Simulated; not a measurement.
# NbO3K, BLYP: a self-consistent calculation at fixed positions

Program: an electronic-structure code (development build), plane waves with its own PAW datasets. The cell is strained, with displaced atoms. It was generated, and needn't be a real material.

## Input

Lengths are in Å, energies in eV and positions fractional. Keys for the starting density, mixing and convergence are left out.

```yaml
crystal:
  lattice:
    - [4.044467, -0.015794, -0.001546]
    - [-0.015794, 4.024552, -0.001522]
    - [-0.001572, -0.001547, 4.092337]
  atoms:
    - { symbol: Nb, position: [0.468371, 0.499602, 0.469561] }
    - { symbol: O, position: [0.505722, 0.496131, 0.032656] }
    - { symbol: K, position: [0.030865, 0.998144, 0.016379] }
    - { symbol: O, position: [0.514098, 0.001598, 0.527129] }
    - { symbol: O, position: [0.971013, 0.499734, 0.530964] }
kpoints:
  mp_grid: { grid: [5, 5, 5], shift: [0.0, 0.0, 0.5] }
magnetization:
  spin_polarized: false
scf:
  occupations: { method: fermi_dirac }
  lower_state_search: "off"
hamiltonian:
  pseudopotentials: { kind: paw }
  xc: blyp
basis:
  ecutwfc: 420
```

## Result

- Free energy: -7822.2211 eV per cell, -1564.4442 eV per atom (its zero depends on the PAW datasets)
- Energy extrapolated to zero smearing: -7822.2211 eV per cell
- Valence electrons: 40
- k-points at the start of the run: 63
- Spin: not polarised

Electrons near each atom are the smooth valence density's integral over a sphere (radii in Å: Nb 1.40, O 0.95, K 1.40). The spheres may overlap, only waves up to 11 Å⁻¹ are summed, and the values aren't ionic charges.

| Atom | Electrons |
|---|---|
| Nb 1 | 11.96 |
| O 2 | 5.79 |
| K 3 | 7.92 |
| O 4 | 5.73 |
| O 5 | 5.73 |

Long-wave Fourier components of the smooth valence density, as the integral over the cell of the density times exp(-iG·r), in electrons:

| h k l | d, Å | Re | Im |
|---|---|---|---|
| 0 0 1 | 4.092 | -7.34 | -1.48 |
| 1 0 0 | 4.044 | -7.41 | -1.30 |
| 0 1 0 | 4.024 | -7.37 | -0.14 |
| 1 0 -1 | 2.878 | 7.11 | -2.45 |
| 1 0 1 | 2.876 | 6.05 | 1.02 |
| 0 1 -1 | 2.870 | 6.69 | -1.53 |
| 0 1 1 | 2.868 | 6.67 | 1.56 |
| 1 -1 0 | 2.864 | 6.55 | -0.47 |
| 1 1 0 | 2.842 | 6.52 | -0.03 |
| 1 -1 -1 | 2.346 | 9.69 | 1.85 |
| 1 -1 1 | 2.346 | 9.98 | -4.99 |
| 1 1 -1 | 2.335 | 9.63 | 2.02 |
| 1 1 1 | 2.333 | 9.98 | -4.78 |
| 0 0 2 | 2.046 | 15.4 | -2.72 |

This state isn't known to be the ground state.
